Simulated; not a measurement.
# TiNaS2, r2SCAN: a self-consistent calculation at fixed positions

Program: an electronic-structure code (development build), plane waves with its own PAW datasets. The cell is disordered. It was generated, and needn't be a real material.

## Input

Lengths are in Å, energies in eV and positions fractional. Keys for the starting density, mixing and convergence are left out.

```yaml
crystal:
  lattice:
    - [4.087056, -0.153411, 0.521682]
    - [-0.139784, 4.028647, -0.474419]
    - [0.174189, 0.734925, 4.572844]
  atoms:
    - { symbol: Ti, position: [0.263842, 0.324475, 0.611477] }
    - { symbol: Na, position: [0.914264, 0.62808, 0.151712] }
    - { symbol: S, position: [0.457273, 0.053574, 0.110948] }
    - { symbol: S, position: [0.663181, 0.856494, 0.667007] }
kpoints:
  mp_grid: { grid: [5, 5, 4], shift: [0.5, 0.0, 0.5] }
magnetization:
  spin_polarized: false
scf:
  occupations: { method: fermi_dirac, width: 0.0485 }
  lower_state_search: "off"
hamiltonian:
  pseudopotentials: { kind: paw }
  xc: r2scan
basis:
  ecutwfc: 500
```

## Result

- Free energy: -5805.8644 eV per cell, -1451.4661 eV per atom (its zero depends on the PAW datasets)
- Energy extrapolated to zero smearing: -5805.8438 eV per cell
- Valence electrons: 33
- k-points at the start of the run: 50
- Spin: not polarised

Electrons near each atom are the smooth valence density's integral over a sphere (radii in Å: Ti 1.40, Na 1.40, S 1.32). The spheres may overlap, only waves up to 11 Å⁻¹ are summed, and the values aren't ionic charges.

| Atom | Electrons |
|---|---|
| Ti 1 | 10.53 |
| Na 2 | 8.44 |
| S 3 | 5.38 |
| S 4 | 5.40 |

Long-wave Fourier components of the smooth valence density, as the integral over the cell of the density times exp(-iG·r), in electrons:

| h k l | d, Å | Re | Im |
|---|---|---|---|
| 0 0 1 | 4.571 | -1.51 | 0.59 |
| 1 0 0 | 4.055 | -0.29 | -2.65 |
| 0 1 0 | 4.038 | -2.97 | -0.74 |
| 1 0 1 | 3.308 | 7.60 | 1.22 |
| 0 1 1 | 3.112 | 6.69 | 7.46 |
| 1 -1 0 | 3.005 | 4.20 | -3.00 |
| 0 1 -1 | 2.947 | -4.88 | 4.57 |
| 1 0 -1 | 2.817 | -2.39 | 10.2 |
| 1 1 0 | 2.736 | -16.2 | 5.64 |
| 1 -1 1 | 2.606 | -15.8 | -0.41 |
| 1 1 1 | 2.514 | -0.76 | -0.55 |
| 1 -1 -1 | 2.426 | 1.78 | -12.7 |
| 0 0 2 | 2.285 | -1.40 | -13.7 |
| 1 1 -1 | 2.210 | 0.85 | -2.56 |

This state isn't known to be the ground state.
